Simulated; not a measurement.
# BRu, r2SCAN: a self-consistent calculation at fixed positions

Program: an electronic-structure code (development build), plane waves with its own PAW datasets. The cell is a known structure type with other elements put in, at an estimated volume. It was generated, and needn't be a real material.

## Input

Lengths are in Å, energies in eV and positions fractional. Keys for the starting density, mixing and convergence are left out.

```yaml
crystal:
  lattice:
    - [0.0, 2.08213, 2.08213]
    - [2.08213, 0.0, 2.08213]
    - [2.08213, 2.08213, 0.0]
  atoms:
    - { symbol: B, position: [0.5, 0.5, 0.5] }
    - { symbol: Ru, position: [0.0, 0.0, 0.0] }
kpoints:
  mp_grid: { grid: [7, 7, 7], shift: [0.0, 0.0, 0.0] }
magnetization:
  spin_polarized: false
scf:
  occupations: { method: cold, width: 0.2415 }
  lower_state_search: "off"
hamiltonian:
  pseudopotentials: { kind: paw }
  xc: r2scan
basis:
  ecutwfc: 500
```

## Result

- Free energy: -6046.5997 eV per cell, -3023.2998 eV per atom (its zero depends on the PAW datasets)
- Energy extrapolated to zero smearing: -6046.5998 eV per cell
- Valence electrons: 19
- k-points at the start of the run: 20
- Spin: not polarised

Electrons near each atom are the smooth valence density's integral over a sphere (radii in Å: B 1.15, Ru 1.40). The spheres may overlap, only waves up to 11 Å⁻¹ are summed, and the values aren't ionic charges.

| Atom | Electrons |
|---|---|
| B 1 | 3.58 |
| Ru 2 | 16.08 |

Long-wave Fourier components of the smooth valence density, as the integral over the cell of the density times exp(-iG·r), in electrons:

| h k l | d, Å | Re | Im |
|---|---|---|---|
| 0 0 1 | 2.404 | 6.71 | 0.00 |
| 0 1 0 | 2.404 | 6.71 | 0.00 |
| 1 0 0 | 2.404 | 6.71 | 0.00 |
| 1 1 1 | 2.404 | 6.71 | 0.00 |
| 0 1 1 | 2.082 | 6.75 | 0.00 |
| 1 0 1 | 2.082 | 6.75 | 0.00 |
| 1 1 0 | 2.082 | 6.75 | 0.00 |
| 0 1 -1 | 1.472 | 2.96 | 0.00 |
| 1 0 -1 | 1.472 | 2.96 | 0.00 |
| 1 1 2 | 1.472 | 2.96 | 0.00 |
| 1 2 1 | 1.472 | 2.96 | 0.00 |
| 1 -1 0 | 1.472 | 2.96 | 0.00 |
| 2 1 1 | 1.472 | 2.96 | 0.00 |
| 0 1 2 | 1.256 | 1.75 | 0.00 |

This state isn't known to be the ground state.
